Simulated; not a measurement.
# Pd3Ta, r2SCAN: a self-consistent calculation at fixed positions

Program: an electronic-structure code (development build), plane waves with its own PAW datasets. The cell matches entry 1523443 of the Crystallography Open Database, at 1.041 times its volume per atom.

## Input

Lengths are in Å, energies in eV and positions fractional. Keys for the starting density, mixing and convergence are left out.

```yaml
crystal:
  lattice:
    - [0.0, 3.932642, 0.0]
    - [3.932642, 0.0, 0.0]
    - [1.966321, 1.966321, -4.043121]
  atoms:
    - { symbol: Pd, position: [0.75, 0.25, 0.5] }
    - { symbol: Pd, position: [0.25, 0.75, 0.5] }
    - { symbol: Ta, position: [0.0, 0.0, 0.0] }
    - { symbol: Pd, position: [0.5, 0.5, 0.0] }
kpoints:
  mp_grid: { grid: [5, 5, 5], shift: [0.0, 0.0, 0.0] }
magnetization:
  spin_polarized: false
scf:
  occupations: { method: fermi_dirac }
  lower_state_search: "off"
hamiltonian:
  pseudopotentials: { kind: paw }
  xc: r2scan
basis:
  ecutwfc: 500
```

## Result

- Free energy: -30903.4828 eV per cell, -7725.8707 eV per atom (its zero depends on the PAW datasets)
- Energy extrapolated to zero smearing: -30903.4558 eV per cell
- Valence electrons: 67
- k-points at the start of the run: 18
- Spin: not polarised

Electrons near each atom are the smooth valence density's integral over a sphere (radii in Å: Pd 1.40, Ta 1.40). The spheres may overlap, only waves up to 11 Å⁻¹ are summed, and the values aren't ionic charges.

| Atom | Electrons |
|---|---|
| Pd 1 | 17.48 |
| Pd 2 | 17.48 |
| Ta 3 | 11.00 |
| Pd 4 | 17.51 |

Long-wave Fourier components of the smooth valence density, as its integral over the cell times exp(-iG·r), in electrons:

| h k l | d, Å | Re | Im |
|---|---|---|---|
| 0 0 1 | 4.043 | -5.47 | 0.00 |
| 0 1 0 | 3.537 | -5.39 | 0.00 |
| 0 1 1 | 3.537 | -5.39 | 0.00 |
| 1 0 0 | 3.537 | -5.39 | 0.00 |
| 1 0 1 | 3.537 | -5.39 | 0.00 |
| 1 1 1 | 2.781 | -5.05 | 0.00 |
| 1 -1 0 | 2.781 | -5.05 | 0.00 |
| 1 1 0 | 2.291 | 31.0 | 0.00 |
| 1 1 2 | 2.291 | 31.0 | 0.00 |
| 1 -1 1 | 2.291 | 31.0 | 0.00 |
| 1 -1 -1 | 2.291 | 31.0 | 0.00 |
| 0 1 2 | 2.223 | -4.41 | 0.00 |
| 0 1 -1 | 2.223 | -4.41 | 0.00 |
| 1 0 2 | 2.223 | -4.41 | 0.00 |

This state isn't known to be the ground state.
